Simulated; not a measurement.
# Cu2Co2Se4, PBEsol with spin-orbit coupling: a self-consistent calculation at fixed positions

Program: an electronic-structure code (development build), plane waves with its own PAW datasets. The cell is a known structure type with other elements put in, at an estimated volume. It was generated, and needn't be a real material.

## Input

Lengths are in Å, energies in eV and positions fractional. Keys for the starting density, mixing and convergence are left out.

```yaml
crystal:
  lattice:
    - [0.0, 5.633915, 0.0]
    - [5.633915, 0.0, 0.0]
    - [2.816958, 2.816958, -5.116228]
  atoms:
    - { symbol: Cu, position: [0.0, 0.0, 0.0], spin: 1, spin_axis: [0.43443, 0.43443, -0.78902] }
    - { symbol: Cu, position: [0.75, 0.25, 0.5], spin: -1, spin_axis: [0.43443, 0.43443, -0.78902] }
    - { symbol: Co, position: [0.5, 0.5, 0.0], spin: 3, spin_axis: [0.43443, 0.43443, -0.78902] }
    - { symbol: Co, position: [0.25, 0.75, 0.5], spin: -3, spin_axis: [0.43443, 0.43443, -0.78902] }
    - { symbol: Se, position: [0.375, 0.4133, 0.75] }
    - { symbol: Se, position: [0.5867, 0.125, 0.25] }
    - { symbol: Se, position: [0.875, 0.8367, 0.75] }
    - { symbol: Se, position: [0.1633, 0.625, 0.25] }
kpoints:
  mp_grid: { grid: [4, 4, 4], shift: [0.0, 0.0, 0.0] }
magnetization:
  noncollinear: true
  spin_orbit: true
scf:
  occupations: { method: fermi_dirac }
hamiltonian:
  pseudopotentials: { kind: paw_fr }
  xc: pbesol
basis:
  ecutwfc: 420
```

## Result

- Free energy: -45062.7374 eV per cell, -5632.8422 eV per atom (its zero depends on the PAW datasets)
- Energy extrapolated to zero smearing: -45062.6202 eV per cell
- Valence electrons: 136
- k-points at the start of the run: 40
- Spin: spinor wavefunctions
- Total spin moment of the cell: about (0.0, 0.0, 0.0) μB

Electrons near each atom are the smooth valence density's integral over a sphere (radii in Å: Cu 1.40, Co 1.39, Se 1.40). The spheres may overlap, only waves up to 11 Å⁻¹ are summed, and the values aren't ionic charges. The spin moments are the program's own, under a smooth weight round each atom that overlaps its neighbours', so an atom can show some of a neighbour's spin and they needn't add up to the total.

| Atom | Electrons | Spin moment (x, y, z), μB |
|---|---|---|
| Cu 1 | 18.41 | 0.00, 0.00, 0.00 |
| Cu 2 | 18.41 | 0.00, 0.00, 0.00 |
| Co 3 | 17.02 | 0.80, 0.80, -0.02 |
| Co 4 | 17.02 | -0.80, -0.80, 0.02 |
| Se 5 | 15.21 | 0.00, 0.00, 0.00 |
| Se 6 | 15.21 | 0.00, 0.00, 0.00 |
| Se 7 | 15.21 | 0.00, 0.00, 0.00 |
| Se 8 | 15.21 | 0.00, 0.00, 0.00 |

Long-wave Fourier components of the smooth valence density, as its integral over the cell times exp(-iG·r), in electrons:

| h k l | d, Å | Re | Im |
|---|---|---|---|
| 0 1 1 | 4.935 | -2.58 | -2.58 |
| 1 0 1 | 4.935 | -2.58 | 2.58 |
| 0 1 0 | 4.935 | -2.58 | 2.58 |
| 1 0 0 | 4.935 | -2.58 | -2.58 |
| 1 1 2 | 3.143 | 55.3 | -43.3 |
| 1 -1 1 | 3.143 | 55.3 | 43.3 |
| 1 -1 -1 | 3.143 | 55.3 | -43.3 |
| 1 1 0 | 3.143 | 55.3 | 43.3 |
| 0 1 2 | 2.918 | 5.58 | -5.58 |
| 1 0 2 | 2.918 | 5.58 | 5.58 |
| 0 1 -1 | 2.918 | 5.58 | 5.58 |
| 1 0 -1 | 2.918 | 5.58 | -5.58 |
| 0 2 1 | 2.817 | 13.3 | 0.00 |
| 2 0 1 | 2.817 | 13.3 | 0.00 |

This state isn't known to be the ground state.
